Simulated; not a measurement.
# Ga2CdCl4, PBE: a self-consistent calculation at fixed positions

Program: an electronic-structure code (development build), plane waves with its own PAW datasets. The cell is a known structure type with other elements put in, then strained and with its atoms displaced. It was generated, and needn't be a real material.

## Input

Lengths are in Å, energies in eV and positions fractional. Keys for the starting density, mixing and convergence are left out.

```yaml
crystal:
  lattice:
    - [-0.032975, 5.836382, 0.072885]
    - [5.816194, -0.032975, -0.045238]
    - [2.932475, 2.835864, -5.230435]
  atoms:
    - { symbol: Ga, position: [0.498381, 0.504359, 0.995475] }
    - { symbol: Ga, position: [0.743429, 0.250452, 0.508496] }
    - { symbol: Cd, position: [0.012738, 0.016069, 0.995938] }
    - { symbol: Cl, position: [0.403741, 0.414282, 0.706165] }
    - { symbol: Cl, position: [0.585884, 0.121475, 0.285038] }
    - { symbol: Cl, position: [0.876394, 0.858217, 0.729408] }
    - { symbol: Cl, position: [0.141549, 0.60369, 0.270413] }
kpoints:
  mp_grid: { grid: [4, 4, 4], shift: [0.0, 0.0, 0.0] }
magnetization:
  spin_polarized: false
scf:
  occupations: { method: fermi_dirac }
  lower_state_search: "off"
hamiltonian:
  pseudopotentials: { kind: paw }
  xc: pbe
total_charge: -2
basis:
  ecutwfc: 420
```

## Result

- Free energy: -20126.6983 eV per cell, -2875.2426 eV per atom (its zero depends on the PAW datasets)
- Energy extrapolated to zero smearing: -20126.6829 eV per cell
- Valence electrons: 76
- k-points at the start of the run: 36
- Spin: not polarised

Electrons near each atom are the smooth valence density's integral over a sphere (radii in Å: Ga 1.40, Cd 1.40, Cl 1.28). The spheres may overlap, only waves up to 11 Å⁻¹ are summed, and the values aren't ionic charges.

| Atom | Electrons |
|---|---|
| Ga 1 | 12.18 |
| Ga 2 | 12.19 |
| Cd 3 | 18.91 |
| Cl 4 | 6.41 |
| Cl 5 | 6.38 |
| Cl 6 | 6.38 |
| Cl 7 | 6.38 |

Long-wave Fourier components of the smooth valence density, as its integral over the cell times exp(-iG·r), in electrons:

| h k l | d, Å | Re | Im |
|---|---|---|---|
| 0 0 1 | 5.243 | 13.1 | 1.27 |
| 1 0 0 | 5.153 | 3.67 | 8.97 |
| 0 1 1 | 5.119 | 5.20 | 9.76 |
| 0 1 0 | 5.053 | 4.21 | -11.6 |
| 1 0 1 | 5.045 | 4.83 | -11.5 |
| 1 -1 0 | 4.142 | 16.3 | 0.14 |
| 1 1 1 | 4.096 | 16.0 | -2.75 |
| 1 -1 -1 | 3.296 | 32.9 | -14.4 |
| 1 1 0 | 3.238 | 33.0 | 12.8 |
| 1 1 2 | 3.217 | 33.1 | -17.2 |
| 1 -1 1 | 3.206 | 32.9 | 16.2 |
| 1 0 -1 | 3.032 | 7.63 | -10.7 |
| 0 1 2 | 3.016 | 4.52 | -9.61 |
| 0 1 -1 | 2.975 | 5.37 | 8.70 |

This state isn't known to be the ground state.
